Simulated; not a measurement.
# NaCoO2, B3LYP5: a self-consistent calculation at fixed positions

Program: an electronic-structure code (development build), plane waves with its own PAW datasets. The cell is a known structure type with other elements put in, at an estimated volume. It was generated, and needn't be a real material.

## Input

Lengths are in Å, energies in eV and positions fractional. Keys for the starting density, mixing and convergence are left out.

```yaml
crystal:
  lattice:
    - [0.821569, -2.929679, 0.0]
    - [4.812798, 2.929679, 0.0]
    - [0.0, -1.580032, 2.600286]
  atoms:
    - { symbol: Na, position: [0.0, 0.0, 0.0] }
    - { symbol: Co, position: [0.5, 0.5, 0.5], spin: 3.0 }
    - { symbol: O, position: [0.222, 0.666, 0.222] }
    - { symbol: O, position: [0.778, 0.334, 0.778] }
kpoints:
  mp_grid: { grid: [4, 2, 4], shift: [0, 0, 0] }
magnetization:
  spin_polarized: true
scf:
  occupations: { method: fermi_dirac }
hamiltonian:
  pseudopotentials: { kind: paw }
  xc: b3lyp5
basis:
  ecutwfc: 420
```

## Result

The hybrid ran on the mesh above. Its free energy and density were then corrected to a 7×4×7 mesh, by adding the change that a BLYP run showed between the two meshes.

- Free energy: -7755.5620 eV per cell, -1938.8905 eV per atom (its zero depends on the PAW datasets)
- Valence electrons: 38
- k-points at the start of the run: 14
- Spin: collinear, with every site's spin moment under 0.01 μB

Electrons near each atom are the smooth valence density's integral over a sphere (radii in Å: Na 1.40, Co 1.39, O 0.95). The spheres may overlap, only waves up to 11 Å⁻¹ are summed, and the values aren't ionic charges.

| Atom | Electrons |
|---|---|
| Na 1 | 8.33 |
| Co 2 | 17.41 |
| O 3 | 5.71 |
| O 4 | 5.71 |

Long-wave Fourier components of the smooth valence density, as its integral over the cell times exp(-iG·r), in electrons:

| h k l | d, Å | Re | Im |
|---|---|---|---|
| 0 1 0 | 5.354 | -12.8 | 0.00 |
| 0 2 0 | 2.677 | 13.8 | 0.00 |
| 1 0 0 | 2.600 | -3.87 | 0.00 |
| 0 0 1 | 2.600 | -3.87 | 0.00 |
| 1 -1 1 | 2.600 | -3.87 | 0.00 |
| 1 -1 0 | 2.504 | 10.0 | 0.00 |
| 1 0 1 | 2.504 | 10.0 | 0.00 |
| 0 1 -1 | 2.504 | 10.0 | 0.00 |
| 1 1 0 | 2.203 | 21.3 | 0.00 |
| 0 1 1 | 2.203 | 21.3 | 0.00 |
| 1 -2 1 | 2.203 | 21.3 | 0.00 |
| 0 2 -1 | 2.037 | 0.43 | 0.00 |
| 1 -2 0 | 2.037 | 0.43 | 0.00 |
| 1 1 1 | 2.037 | 0.43 | 0.00 |

This state isn't known to be the ground state. A hybrid can settle in a wrong state on a partly filled d or f shell, so these values are doubtful.
